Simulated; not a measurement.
# PbF6Co, r2SCAN +U: a self-consistent calculation at fixed positions

Program: an electronic-structure code (development build), plane waves with its own PAW datasets. The cell is a known structure type with other elements put in, then strained and with its atoms displaced. It was generated, and needn't be a real material.

## Input

Lengths are in Å, energies in eV and positions fractional. Keys for the starting density, mixing and convergence are left out.

```yaml
crystal:
  lattice:
    - [2.600465, 4.516086, -0.003447]
    - [-2.625505, 4.530543, 0.006298]
    - [-0.000475, -3.014049, 4.722969]
  atoms:
    - { symbol: Pb, position: [0.493369, 0.409085, 0.488797] }
    - { symbol: F, position: [0.235757, 0.569391, 0.768571] }
    - { symbol: F, position: [0.931957, 0.229037, 0.778037] }
    - { symbol: F, position: [0.596021, 0.928502, 0.750674] }
    - { symbol: F, position: [0.748478, 0.347654, 0.201] }
    - { symbol: F, position: [0.019107, 0.748097, 0.215601] }
    - { symbol: F, position: [0.403127, 0.075199, 0.259741] }
    - { symbol: Co, position: [0.00566, 0.0176, 0.004244] }
kpoints:
  mp_grid: { grid: [4, 4, 4], shift: [0.5, 0.5, 0.5] }
magnetization:
  spin_polarized: true
scf:
  occupations: { method: fermi_dirac, width: 0.1032 }
hamiltonian:
  pseudopotentials: { kind: paw }
  xc: r2scan
  hubbard:
    projectors: all-electron-ortho-atomic
    sites: [{ species: Co, l: d, u_eff: 4.39 }]
basis:
  ecutwfc: 500
```

## Result

- Free energy: -21906.8314 eV per cell, -2738.3539 eV per atom (its zero depends on the PAW datasets)
- Energy extrapolated to zero smearing: -21906.8272 eV per cell
- Valence electrons: 73
- k-points at the start of the run: 32
- Spin: collinear
- Total spin moment of the cell: about 3.0 μB

Electrons near each atom are the smooth valence density's integral over a sphere (radii in Å: Pb 1.40, F 0.96, Co 1.39). The spheres may overlap, only waves up to 11 Å⁻¹ are summed, and the values aren't ionic charges. The spin moments are the program's own, from other spheres that don't overlap.

| Atom | Electrons | Spin moment, μB |
|---|---|---|
| Pb 1 | 12.26 | 0.00 |
| F 2 | 6.68 | 0.02 |
| F 3 | 6.75 | 0.04 |
| F 4 | 6.64 | 0.03 |
| F 5 | 6.74 | 0.03 |
| F 6 | 6.63 | 0.03 |
| F 7 | 6.91 | 0.02 |
| Co 8 | 16.85 | 2.53 |

Eigenvalues of the Hubbard occupation matrices (spin up; spin down):

- Co 8 3d: 0.97 0.98 1.00 1.00 1.00; 0.03 0.08 0.10 0.96 0.98

Long-wave Fourier components of the smooth valence density, as its integral over the cell times exp(-iG·r), in electrons:

| h k l | d, Å | Re | Im |
|---|---|---|---|
| 0 0 1 | 4.724 | 9.21 | -0.72 |
| 0 1 0 | 4.325 | 8.57 | -9.20 |
| 1 1 -1 | 4.308 | 8.37 | -6.23 |
| 1 0 0 | 4.298 | 6.66 | 1.02 |
| 0 1 -1 | 3.814 | 20.2 | 3.43 |
| 1 1 0 | 3.814 | 19.6 | 6.41 |
| 1 0 -1 | 3.812 | 23.3 | 1.30 |
| 0 1 1 | 2.797 | 15.0 | 0.74 |
| 1 1 -2 | 2.788 | 19.0 | 1.02 |
| 1 0 1 | 2.783 | 22.4 | 1.54 |
| 1 2 -1 | 2.618 | 2.09 | -0.36 |
| 1 -1 0 | 2.613 | 3.42 | -1.20 |
| 2 1 -1 | 2.606 | -0.74 | -1.90 |
| 1 0 -2 | 2.404 | 1.06 | 1.05 |

This state isn't known to be the ground state.
